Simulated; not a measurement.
# P4Sr4Li4, r2SCAN: a self-consistent calculation at fixed positions

Program: an electronic-structure code (development build), plane waves with its own PAW datasets. The cell is a known structure type with other elements put in, at an estimated volume. It was generated, and needn't be a real material.

## Input

Lengths are in Å, energies in eV and positions fractional. Keys for the starting density, mixing and convergence are left out.

```yaml
crystal:
  lattice:
    - [7.409004, 0.0, 0.0]
    - [0.0, 4.375943, 0.0]
    - [0.0, 0.0, 7.791286]
  atoms:
    - { symbol: P, position: [0.27496, 0.25, 0.40622] }
    - { symbol: P, position: [0.22504, 0.75, 0.90622] }
    - { symbol: P, position: [0.77496, 0.25, 0.09378] }
    - { symbol: P, position: [0.72504, 0.75, 0.59378] }
    - { symbol: Sr, position: [0.00642, 0.25, 0.70636] }
    - { symbol: Sr, position: [0.49358, 0.75, 0.20636] }
    - { symbol: Sr, position: [0.50642, 0.25, 0.79364] }
    - { symbol: Sr, position: [0.99358, 0.75, 0.29364] }
    - { symbol: Li, position: [0.157, 0.25, 0.074] }
    - { symbol: Li, position: [0.343, 0.75, 0.574] }
    - { symbol: Li, position: [0.657, 0.25, 0.426] }
    - { symbol: Li, position: [0.843, 0.75, 0.926] }
kpoints:
  mp_grid: { grid: [3, 4, 3], shift: [0.5, 0.0, 0.0] }
magnetization:
  spin_polarized: false
scf:
  occupations: { method: fermi_dirac }
  lower_state_search: "off"
hamiltonian:
  pseudopotentials: { kind: paw }
  xc: r2scan
basis:
  ecutwfc: 500
```

## Result

- Free energy: -18091.4247 eV per cell, -1507.6187 eV per atom (its zero depends on the PAW datasets)
- Energy extrapolated to zero smearing: -18091.4247 eV per cell
- Valence electrons: 72
- k-points at the start of the run: 12
- Spin: not polarised

Electrons near each atom are the smooth valence density's integral over a sphere (radii in Å: P 1.39, Sr 1.40, Li 1.40). The spheres may overlap, only waves up to 11 Å⁻¹ are summed, and the values aren't ionic charges.

| Atom | Electrons |
|---|---|
| P 1 | 4.52 |
| P 2 | 4.52 |
| P 3 | 4.52 |
| P 4 | 4.52 |
| Sr 5 | 8.07 |
| Sr 6 | 8.07 |
| Sr 7 | 8.07 |
| Sr 8 | 8.07 |
| Li 9 | 2.78 |
| Li 10 | 2.78 |
| Li 11 | 2.78 |
| Li 12 | 2.78 |

Long-wave Fourier components of the smooth valence density, as the integral over the cell of the density times exp(-iG·r), in electrons:

| h k l | d, Å | Re | Im |
|---|---|---|---|
| 1 0 1 | 5.369 | -1.19 | 0.00 |
| 1 0 -1 | 5.369 | -1.19 | 0.00 |
| 0 0 2 | 3.896 | -10.9 | 0.00 |
| 0 1 1 | 3.815 | 12.5 | 0.00 |
| 0 1 -1 | 3.815 | -12.5 | 0.00 |
| 2 0 0 | 3.704 | 9.13 | 0.00 |
| 1 0 2 | 3.448 | 3.28 | 0.00 |
| 1 0 -2 | 3.448 | -3.28 | 0.00 |
| 1 1 1 | 3.392 | 2.21 | 0.00 |
| 1 1 -1 | 3.392 | 2.21 | 0.00 |
| 1 -1 1 | 3.392 | -2.21 | 0.00 |
| 1 -1 -1 | 3.392 | -2.21 | 0.00 |
| 2 1 0 | 2.827 | -6.18 | 0.00 |
| 2 -1 0 | 2.827 | 6.18 | 0.00 |

This state isn't known to be the ground state.
